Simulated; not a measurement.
# F9Co3Rb3, a composed functional: a self-consistent calculation at fixed positions

Program: an electronic-structure code (development build), plane waves with its own PAW datasets. The cell is a known structure type with other elements put in, at an estimated volume. It was generated, and needn't be a real material.

## Input

Lengths are in Å, energies in eV and positions fractional. Keys for the starting density, mixing and convergence are left out.

```yaml
crystal:
  lattice:
    - [3.06819285, 5.31426449, 0.0]
    - [-3.06819285, 5.31426449, 0.0]
    - [-3.06819285, 1.77141848, 7.46656633]
  atoms:
    - { symbol: F, position: [0.7036, 0.0188, 0.6848] }
    - { symbol: F, position: [0.2776, 0.0188, 0.6848] }
    - { symbol: F, position: [0.7036, 0.5928, 0.6848] }
    - { symbol: F, position: [0.7224, 0.9812, 0.3152] }
    - { symbol: F, position: [0.2964, 0.9812, 0.3152] }
    - { symbol: F, position: [0.2964, 0.4072, 0.3152] }
    - { symbol: Co, position: [0.5, 0.0, 0.5] }
    - { symbol: Rb, position: [0.0, 0.0, 0.0] }
    - { symbol: F, position: [0.5, 0.5, 0.0] }
    - { symbol: F, position: [0.0, 0.5, 0.0] }
    - { symbol: F, position: [0.5, 0.0, 0.0] }
    - { symbol: Co, position: [0.3776, 0.2448, 0.1328] }
    - { symbol: Co, position: [0.6224, 0.7552, 0.8672] }
    - { symbol: Rb, position: [0.2192, 0.5616, 0.6576] }
    - { symbol: Rb, position: [0.7808, 0.4384, 0.3424] }
kpoints:
  mp_grid: { grid: [4, 4, 3], shift: [0.0, 0.0, 0.5] }
magnetization:
  spin_polarized: false
scf:
  occupations: { method: gaussian, width: 0.0625 }
  lower_state_search: "off"
hamiltonian:
  pseudopotentials: { kind: paw }
  xc: { exchange: r2scan, correlation: pbe }
basis:
  ecutwfc: 500
```

## Result

- Free energy: -32520.7176 eV per cell, -2168.0478 eV per atom (its zero depends on the PAW datasets)
- Energy extrapolated to zero smearing: -32520.6767 eV per cell
- Valence electrons: 141
- k-points at the start of the run: 17
- Spin: not polarised

Electrons near each atom are the smooth valence density's integral over a sphere (radii in Å: F 0.96, Co 1.39, Rb 1.40). The spheres may overlap, only waves up to 11 Å⁻¹ are summed, and the values aren't ionic charges.

| Atom | Electrons |
|---|---|
| F 1 | 6.74 |
| F 2 | 6.74 |
| F 3 | 6.74 |
| F 4 | 6.74 |
| F 5 | 6.74 |
| F 6 | 6.74 |
| Co 7 | 16.57 |
| Rb 8 | 7.48 |
| F 9 | 6.75 |
| F 10 | 6.75 |
| F 11 | 6.75 |
| Co 12 | 16.60 |
| Co 13 | 16.60 |
| Rb 14 | 7.47 |
| Rb 15 | 7.47 |

Long-wave Fourier components of the smooth valence density, as its integral over the cell times exp(-iG·r), in electrons:

| h k l | d, Å | Re | Im |
|---|---|---|---|
| 0 0 1 | 7.467 | 8.91 | 0.00 |
| 1 0 0 | 5.171 | -43.6 | 0.00 |
| 1 1 0 | 5.171 | -43.6 | 0.00 |
| 0 1 1 | 5.171 | -43.6 | 0.00 |
| 1 0 -1 | 4.801 | 18.7 | 0.00 |
| 0 1 0 | 4.801 | 18.7 | 0.00 |
| 1 1 1 | 4.801 | 18.7 | 0.00 |
| 1 0 1 | 3.855 | -13.5 | 0.00 |
| 1 1 -1 | 3.855 | -13.5 | 0.00 |
| 0 1 2 | 3.855 | -13.5 | 0.00 |
| 0 0 2 | 3.733 | 5.32 | 0.00 |
| 1 0 -2 | 3.425 | 11.9 | 0.00 |
| 0 1 -1 | 3.425 | 11.9 | 0.00 |
| 1 1 2 | 3.425 | 11.9 | 0.00 |

This state isn't known to be the ground state.
